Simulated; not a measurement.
# B2Zn2Na4Au4Lu2, revPBE: a self-consistent calculation at fixed positions

Program: an electronic-structure code (development build), plane waves with its own PAW datasets. The cell is a stack of two films. It was generated, and needn't be a real material.

## Input

Lengths are in Å, energies in eV and positions fractional. Keys for the starting density, mixing and convergence are left out.

```yaml
crystal:
  lattice:
    - [8.483526, -0.044154, -0.091643]
    - [0.028223, -5.308121, -0.011191]
    - [-0.080138, 0.01531, 7.431207]
  atoms:
    - { symbol: B, position: [0.743879, 0.31136, 0.293948] }
    - { symbol: B, position: [0.239106, 0.81646, 0.325436] }
    - { symbol: Zn, position: [0.245577, 0.55479, 0.062324] }
    - { symbol: Zn, position: [0.240179, 0.072342, 0.077379] }
    - { symbol: Na, position: [0.412868, 0.31353, 0.411339] }
    - { symbol: Na, position: [0.568618, 0.805805, 0.204613] }
    - { symbol: Na, position: [0.916496, 0.814125, 0.210245] }
    - { symbol: Na, position: [0.07669, 0.322843, 0.41299] }
    - { symbol: Au, position: [0.673956, 0.487124, 0.632804] }
    - { symbol: Au, position: [0.671839, 0.995683, 0.647676] }
    - { symbol: Au, position: [0.303925, 0.751223, 0.823961] }
    - { symbol: Au, position: [0.047436, 0.258302, 0.833547] }
    - { symbol: Lu, position: [0.95114, 0.754174, 0.822137] }
    - { symbol: Lu, position: [0.397471, 0.247556, 0.83126] }
kpoints:
  mp_grid: { grid: [2, 4, 3], shift: [0.0, 0.5, 0.0] }
magnetization:
  spin_polarized: false
scf:
  occupations: { method: fermi_dirac }
  lower_state_search: "off"
hamiltonian:
  pseudopotentials: { kind: paw }
  xc: revpbe
basis:
  ecutwfc: 420
```

## Result

- Free energy: -95025.7823 eV per cell, -6787.5559 eV per atom (its zero depends on the PAW datasets)
- Energy extrapolated to zero smearing: -95025.6459 eV per cell
- Valence electrons: 192
- k-points at the start of the run: 12
- Spin: not polarised

Electrons near each atom are the smooth valence density's integral over a sphere (radii in Å: B 1.15, Zn 1.40, Na 1.40, Au 1.40, Lu 1.40). The spheres may overlap, only waves up to 11 Å⁻¹ are summed, and the values aren't ionic charges.

| Atom | Electrons |
|---|---|
| B 1 | 2.04 |
| B 2 | 2.24 |
| Zn 3 | 11.88 |
| Zn 4 | 11.56 |
| Na 5 | 8.33 |
| Na 6 | 8.24 |
| Na 7 | 8.30 |
| Na 8 | 8.25 |
| Au 9 | 17.82 |
| Au 10 | 17.82 |
| Au 11 | 18.14 |
| Au 12 | 17.91 |
| Lu 13 | 22.80 |
| Lu 14 | 22.99 |

Long-wave Fourier components of the smooth valence density, as its integral over the cell times exp(-iG·r), in electrons:

| h k l | d, Å | Re | Im |
|---|---|---|---|
| 1 0 0 | 8.482 | -0.89 | -20.8 |
| 0 0 1 | 7.430 | 24.2 | 59.2 |
| 1 0 -1 | 5.649 | 20.8 | -41.7 |
| 1 0 1 | 5.530 | 11.1 | -41.3 |
| 0 1 0 | 5.308 | -0.90 | -1.71 |
| 1 1 0 | 4.521 | -18.9 | 20.7 |
| 1 -1 0 | 4.478 | 17.7 | -11.7 |
| 0 1 -1 | 4.327 | 1.86 | 14.4 |
| 0 1 1 | 4.311 | 11.9 | 11.2 |
| 2 0 0 | 4.241 | -1.44 | 6.62 |
| 1 1 -1 | 3.888 | 10.5 | 7.38 |
| 1 -1 -1 | 3.849 | -13.1 | -4.29 |
| 1 1 1 | 3.837 | -16.4 | 5.69 |
| 1 -1 1 | 3.822 | 18.8 | -7.28 |

This state isn't known to be the ground state.
